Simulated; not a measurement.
# NaBr6YCs2, a composed functional: a self-consistent calculation at fixed positions

Program: an electronic-structure code (development build), plane waves with its own PAW datasets. The cell is strained, with displaced atoms. It was generated, and needn't be a real material.

## Input

Lengths are in Å, energies in eV and positions fractional. Keys for the starting density, mixing and convergence are left out.

```yaml
crystal:
  lattice:
    - [-0.00148, 5.59452, 5.591749]
    - [5.591813, 0.000581, 5.589687]
    - [5.592099, 5.592744, 0.000295]
  atoms:
    - { symbol: Na, position: [0.498926, 0.49851, 0.50239] }
    - { symbol: Br, position: [0.756176, 0.219331, 0.245701] }
    - { symbol: Br, position: [0.224829, 0.776998, 0.242108] }
    - { symbol: Br, position: [0.255876, 0.761825, 0.749211] }
    - { symbol: Br, position: [0.765324, 0.256472, 0.732098] }
    - { symbol: Br, position: [0.232794, 0.250487, 0.751432] }
    - { symbol: Br, position: [0.741658, 0.763036, 0.239401] }
    - { symbol: "Y", position: [0.982186, 0.004178, 0.996504] }
    - { symbol: Cs, position: [0.247182, 0.252239, 0.240676] }
    - { symbol: Cs, position: [0.761758, 0.740464, 0.738414] }
kpoints:
  mp_grid: { grid: [3, 3, 3], shift: [0.0, 0.0, 0.0] }
magnetization:
  spin_polarized: false
scf:
  occupations: { method: fermi_dirac }
  lower_state_search: "off"
hamiltonian:
  pseudopotentials: { kind: paw }
  xc: { exchange: r2scan, correlation: pbe }
total_charge: 1
basis:
  ecutwfc: 500
```

## Result

- Free energy: -33496.8426 eV per cell, -3349.6843 eV per atom (its zero depends on the PAW datasets)
- Energy extrapolated to zero smearing: -33496.7169 eV per cell
- Valence electrons: 79
- k-points at the start of the run: 14
- Spin: not polarised

Electrons near each atom are the smooth valence density's integral over a sphere (radii in Å: Na 1.40, Br 1.40, Y 1.40, Cs 1.40). The spheres may overlap, only waves up to 11 Å⁻¹ are summed, and the values aren't ionic charges.

| Atom | Electrons |
|---|---|
| Na 1 | 8.24 |
| Br 2 | 6.14 |
| Br 3 | 6.09 |
| Br 4 | 6.10 |
| Br 5 | 6.13 |
| Br 6 | 6.08 |
| Br 7 | 6.12 |
| Y 8 | 8.84 |
| Cs 9 | 6.67 |
| Cs 10 | 6.67 |

Long-wave Fourier components of the smooth valence density, as its integral over the cell times exp(-iG·r), in electrons:

| h k l | d, Å | Re | Im |
|---|---|---|---|
| 1 0 0 | 6.459 | 3.11 | 0.99 |
| 1 1 1 | 6.457 | 3.04 | 1.04 |
| 0 0 1 | 6.457 | 0.82 | 0.31 |
| 0 1 0 | 6.456 | 2.99 | -0.32 |
| 1 0 1 | 5.593 | 14.7 | 0.30 |
| 0 1 1 | 5.593 | 14.9 | -2.45 |
| 1 1 0 | 5.591 | 14.6 | -0.10 |
| 1 -1 0 | 3.955 | 14.8 | 1.18 |
| 2 1 1 | 3.955 | 14.6 | 0.24 |
| 1 0 -1 | 3.954 | 14.5 | -0.47 |
| 1 1 2 | 3.954 | 14.6 | 1.50 |
| 0 1 -1 | 3.953 | 14.7 | 2.03 |
| 1 2 1 | 3.953 | 14.9 | -0.46 |
| 2 0 1 | 3.373 | -3.35 | 1.24 |

This state isn't known to be the ground state.
